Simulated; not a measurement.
# Gd4As4Br4, PBE: a self-consistent calculation at fixed positions

Program: an electronic-structure code (development build), plane waves with its own PAW datasets. The cell is a known structure type with other elements put in, then strained and with its atoms displaced. It was generated, and needn't be a real material.

## Input

Lengths are in Å, energies in eV and positions fractional. Keys for the starting density, mixing and convergence are left out.

```yaml
crystal:
  lattice:
    - [7.374189, 0.06564, 0.016838]
    - [0.035168, 3.962968, 0.027547]
    - [0.022091, 0.067457, 9.771032]
  atoms:
    - { symbol: Gd, position: [0.230139, 0.240952, 0.353455] }
    - { symbol: Gd, position: [0.275301, 0.762276, 0.840845] }
    - { symbol: Gd, position: [0.728945, 0.277437, 0.155882] }
    - { symbol: Gd, position: [0.760284, 0.734256, 0.661409] }
    - { symbol: As, position: [0.107877, 0.25358, 0.026356] }
    - { symbol: As, position: [0.423221, 0.771875, 0.5345] }
    - { symbol: As, position: [0.59884, 0.239701, 0.468067] }
    - { symbol: As, position: [0.898651, 0.730614, 0.963684] }
    - { symbol: Br, position: [0.085396, 0.273535, 0.641412] }
    - { symbol: Br, position: [0.406144, 0.775492, 0.14488] }
    - { symbol: Br, position: [0.57434, 0.239259, 0.850568] }
    - { symbol: Br, position: [0.913271, 0.745924, 0.35811] }
kpoints:
  mp_grid: { grid: [3, 5, 2], shift: [0.5, 0.5, 0.5] }
magnetization:
  spin_polarized: false
scf:
  occupations: { method: fermi_dirac }
  lower_state_search: "off"
hamiltonian:
  pseudopotentials: { kind: paw }
  xc: pbe
basis:
  ecutwfc: 420
```

## Result

- Free energy: -67873.6769 eV per cell, -5656.1397 eV per atom (its zero depends on the PAW datasets)
- Energy extrapolated to zero smearing: -67871.9607 eV per cell
- Valence electrons: 160
- k-points at the start of the run: 15
- Spin: not polarised

Electrons near each atom are the smooth valence density's integral over a sphere (radii in Å: Gd 1.40, As 1.40, Br 1.40). The spheres may overlap, only waves up to 11 Å⁻¹ are summed, and the values aren't ionic charges.

| Atom | Electrons |
|---|---|
| Gd 1 | 15.88 |
| Gd 2 | 15.90 |
| Gd 3 | 15.87 |
| Gd 4 | 15.92 |
| As 5 | 14.10 |
| As 6 | 14.28 |
| As 7 | 14.24 |
| As 8 | 14.12 |
| Br 9 | 6.15 |
| Br 10 | 6.14 |
| Br 11 | 6.18 |
| Br 12 | 6.14 |

Long-wave Fourier components of the smooth valence density, as its integral over the cell times exp(-iG·r), in electrons:

| h k l | d, Å | Re | Im |
|---|---|---|---|
| 0 0 1 | 9.770 | -0.91 | 2.30 |
| 1 0 0 | 7.373 | -3.29 | 0.74 |
| 1 0 1 | 5.898 | 27.1 | -2.18 |
| 1 0 -1 | 5.873 | 27.2 | -0.07 |
| 0 0 2 | 4.885 | 20.5 | 1.71 |
| 1 0 2 | 4.081 | 28.9 | 0.98 |
| 1 0 -2 | 4.064 | -28.7 | -3.33 |
| 0 1 0 | 3.962 | -0.85 | -0.03 |
| 0 1 1 | 3.689 | -40.9 | 1.03 |
| 2 0 0 | 3.687 | -24.3 | -1.96 |
| 0 1 -1 | 3.654 | 34.0 | 0.56 |
| 1 1 0 | 3.516 | -6.70 | -7.04 |
| 1 -1 0 | 3.465 | -1.99 | -4.38 |
| 2 0 1 | 3.454 | -11.0 | 3.42 |

This state isn't known to be the ground state.
